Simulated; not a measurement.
# Sb4Au4I4, PBE: a self-consistent calculation at fixed positions

Program: an electronic-structure code (development build), plane waves with its own PAW datasets. The cell is a known structure type with other elements put in, then strained and with its atoms displaced. It was generated, and needn't be a real material.

## Input

Lengths are in Å, energies in eV and positions fractional. Keys for the starting density, mixing and convergence are left out.

```yaml
crystal:
  lattice:
    - [7.364433, 0.070699, -0.047465]
    - [0.073707, 7.502057, 0.09102]
    - [-2.091234, 0.063504, 6.922745]
  atoms:
    - { symbol: Sb, position: [0.655017, 0.143322, 0.976476] }
    - { symbol: Sb, position: [0.35909, 0.620994, 0.504178] }
    - { symbol: Sb, position: [0.339536, 0.873109, 0.043335] }
    - { symbol: Sb, position: [0.66726, 0.372747, 0.437076] }
    - { symbol: Au, position: [0.476249, 0.15471, 0.221809] }
    - { symbol: Au, position: [0.555243, 0.629862, 0.281945] }
    - { symbol: Au, position: [0.56547, 0.843677, 0.77015] }
    - { symbol: Au, position: [0.447963, 0.362291, 0.751771] }
    - { symbol: I, position: [0.15311, 0.106474, 0.419395] }
    - { symbol: I, position: [0.837436, 0.591625, 0.114959] }
    - { symbol: I, position: [0.818425, 0.901358, 0.614989] }
    - { symbol: I, position: [0.189539, 0.440325, 0.882508] }
kpoints:
  mp_grid: { grid: [3, 3, 3], shift: [0.0, 0.0, 0.0] }
magnetization:
  spin_polarized: false
scf:
  occupations: { method: fermi_dirac }
  lower_state_search: "off"
hamiltonian:
  pseudopotentials: { kind: paw }
  xc: pbe
basis:
  ecutwfc: 420
```

## Result

- Free energy: -108582.6570 eV per cell, -9048.5548 eV per atom (its zero depends on the PAW datasets)
- Energy extrapolated to zero smearing: -108582.5459 eV per cell
- Valence electrons: 204
- k-points at the start of the run: 14
- Spin: not polarised

Electrons near each atom are the smooth valence density's integral over a sphere (radii in Å: Sb 1.40, Au 1.40, I 1.40). The spheres may overlap, only waves up to 11 Å⁻¹ are summed, and the values aren't ionic charges.

| Atom | Electrons |
|---|---|
| Sb 1 | 13.21 |
| Sb 2 | 13.22 |
| Sb 3 | 13.09 |
| Sb 4 | 13.48 |
| Au 5 | 18.09 |
| Au 6 | 18.34 |
| Au 7 | 17.96 |
| Au 8 | 18.15 |
| I 9 | 15.00 |
| I 10 | 15.06 |
| I 11 | 15.13 |
| I 12 | 15.18 |

Long-wave Fourier components of the smooth valence density, as its integral over the cell times exp(-iG·r), in electrons:

| h k l | d, Å | Re | Im |
|---|---|---|---|
| 0 1 0 | 7.499 | -7.70 | 0.34 |
| 1 0 0 | 7.034 | -66.2 | 5.80 |
| 0 0 1 | 6.908 | 0.27 | -3.00 |
| 1 0 -1 | 5.872 | -8.42 | -3.44 |
| 1 1 0 | 5.198 | -7.42 | 5.36 |
| 0 1 1 | 5.144 | -3.10 | 2.32 |
| 1 -1 0 | 5.066 | 15.6 | 2.01 |
| 0 1 -1 | 5.020 | 3.99 | -4.29 |
| 1 1 -1 | 4.625 | 6.31 | 16.4 |
| 1 -1 -1 | 4.622 | 1.04 | -13.8 |
| 1 0 1 | 4.330 | 0.79 | 0.73 |
| 1 1 1 | 3.801 | -66.2 | 3.04 |
| 0 2 0 | 3.750 | 4.46 | -2.99 |
| 1 -1 1 | 3.700 | -75.7 | 0.75 |

This state isn't known to be the ground state.
